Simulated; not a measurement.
# Pb3Li8, r2SCAN: a self-consistent calculation at fixed positions

Program: an electronic-structure code (development build), plane waves with its own PAW datasets. The cell is strained, with displaced atoms. It was generated, and needn't be a real material.

## Input

Lengths are in Å, energies in eV and positions fractional. Keys for the starting density, mixing and convergence are left out.

```yaml
crystal:
  lattice:
    - [4.857219, -0.002469, -0.067385]
    - [-2.430747, 4.226903, 0.090156]
    - [-2.580656, 1.556213, 10.787026]
  atoms:
    - { symbol: Pb, position: [0.987467, 0.907825, 0.007647] }
    - { symbol: Li, position: [0.210248, 0.667362, 0.827785] }
    - { symbol: Li, position: [0.785977, 0.301056, 0.175454] }
    - { symbol: Li, position: [0.344874, 0.599444, 0.079688] }
    - { symbol: Li, position: [0.690613, 0.304995, 0.954395] }
    - { symbol: Li, position: [0.085511, 0.885598, 0.288539] }
    - { symbol: Li, position: [0.908874, 0.032292, 0.74398] }
    - { symbol: Pb, position: [0.454436, 0.541852, 0.369783] }
    - { symbol: Pb, position: [0.583438, 0.474031, 0.653146] }
    - { symbol: Li, position: [0.194196, 0.751798, 0.574515] }
    - { symbol: Li, position: [0.884098, 0.203237, 0.464178] }
kpoints:
  mp_grid: { grid: [4, 4, 2], shift: [0.5, 0.5, 0.5] }
magnetization:
  spin_polarized: false
scf:
  occupations: { method: fermi_dirac, width: 0.0463 }
  lower_state_search: "off"
hamiltonian:
  pseudopotentials: { kind: paw }
  xc: r2scan
basis:
  ecutwfc: 500
```

## Result

- Free energy: -37407.1606 eV per cell, -3400.6510 eV per atom (its zero depends on the PAW datasets)
- Energy extrapolated to zero smearing: -37407.1537 eV per cell
- Valence electrons: 66
- k-points at the start of the run: 16
- Spin: not polarised

Electrons near each atom are the smooth valence density's integral over a sphere (radii in Å: Pb 1.40, Li 1.40). The spheres may overlap, only waves up to 11 Å⁻¹ are summed, and the values aren't ionic charges.

| Atom | Electrons |
|---|---|
| Pb 1 | 12.18 |
| Li 2 | 2.50 |
| Li 3 | 2.52 |
| Li 4 | 2.67 |
| Li 5 | 2.70 |
| Li 6 | 2.59 |
| Li 7 | 2.66 |
| Pb 8 | 12.10 |
| Pb 9 | 12.13 |
| Li 10 | 2.62 |
| Li 11 | 2.57 |

Long-wave Fourier components of the smooth valence density, as its integral over the cell times exp(-iG·r), in electrons:

| h k l | d, Å | Re | Im |
|---|---|---|---|
| 0 0 1 | 10.729 | -1.63 | 0.71 |
| 0 0 2 | 5.364 | 6.28 | -1.05 |
| 1 -1 -1 | 4.196 | -9.27 | -4.36 |
| 0 1 0 | 4.174 | -10.8 | 6.59 |
| 1 0 0 | 4.168 | -3.00 | 2.67 |
| 0 1 1 | 4.113 | 17.7 | 2.74 |
| 1 0 -1 | 4.083 | 21.7 | 1.02 |
| 1 -1 0 | 4.037 | 17.8 | -4.01 |
| 1 -1 -2 | 3.790 | 11.4 | -2.35 |
| 1 0 1 | 3.713 | 11.3 | 0.62 |
| 0 1 -1 | 3.700 | 13.4 | 3.80 |
| 0 1 2 | 3.576 | 5.39 | 3.51 |
| 0 0 3 | 3.576 | 21.6 | -4.85 |
| 1 0 -2 | 3.540 | 2.87 | 0.57 |

This state isn't known to be the ground state.
